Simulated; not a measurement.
# Si2Ag, ωPBEh: a self-consistent calculation at fixed positions

Program: an electronic-structure code (development build), plane waves with its own PAW datasets. The cell is a known structure type with other elements put in, at an estimated volume. It was generated, and needn't be a real material.

## Input

Lengths are in Å, energies in eV and positions fractional. Keys for the starting density, mixing and convergence are left out.

```yaml
crystal:
  lattice:
    - [3.592969, 0.0, 0.0]
    - [-1.796485, 3.111608, 0.0]
    - [0.0, 0.0, 3.881176]
  atoms:
    - { symbol: Si, position: [0.3333, 0.6667, 0.5] }
    - { symbol: Si, position: [0.6666, 0.3333, 0.5] }
    - { symbol: Ag, position: [0.0, 0.0, 0.0] }
kpoints:
  mp_grid: { grid: [4, 4, 3], shift: [0, 0, 0] }
magnetization:
  spin_polarized: false
scf:
  occupations: { method: fermi_dirac }
hamiltonian:
  pseudopotentials: { kind: paw }
  xc: wpbeh
basis:
  ecutwfc: 420
```

## Result

The hybrid ran on the mesh above. Its free energy and density were then corrected to a 6×6×5 mesh, by adding the change that a PBE run showed between the two meshes.

- Free energy: -8861.9996 eV per cell, -2953.9999 eV per atom (its zero depends on the PAW datasets)
- Valence electrons: 27
- k-points at the start of the run: 14
- Spin: not polarised

Electrons near each atom are the smooth valence density's integral over a sphere (radii in Å: Si 1.40, Ag 1.40). The spheres may overlap, only waves up to 11 Å⁻¹ are summed, and the values aren't ionic charges.

| Atom | Electrons |
|---|---|
| Si 1 | 4.26 |
| Si 2 | 4.26 |
| Ag 3 | 18.21 |

Long-wave Fourier components of the smooth valence density, as its integral over the cell times exp(-iG·r), in electrons:

| h k l | d, Å | Re | Im |
|---|---|---|---|
| 0 0 1 | 3.881 | 10.9 | 0.00 |
| 0 1 0 | 3.112 | 11.7 | 0.00 |
| 1 0 0 | 3.112 | 11.7 | 0.00 |
| 1 -1 0 | 3.112 | 11.7 | 0.00 |
| 0 1 1 | 2.428 | 11.1 | 0.00 |
| 0 1 -1 | 2.428 | 11.1 | 0.00 |
| 1 0 1 | 2.428 | 11.1 | 0.00 |
| 1 0 -1 | 2.428 | 11.1 | 0.00 |
| 1 -1 1 | 2.428 | 11.1 | 0.00 |
| 1 -1 -1 | 2.428 | 11.1 | 0.00 |
| 0 0 2 | 1.941 | 8.19 | 0.00 |
| 1 1 0 | 1.796 | 6.73 | 0.00 |
| 1 -2 0 | 1.796 | 6.73 | 0.00 |
| 2 -1 0 | 1.796 | 6.73 | 0.00 |

This state isn't known to be the ground state.
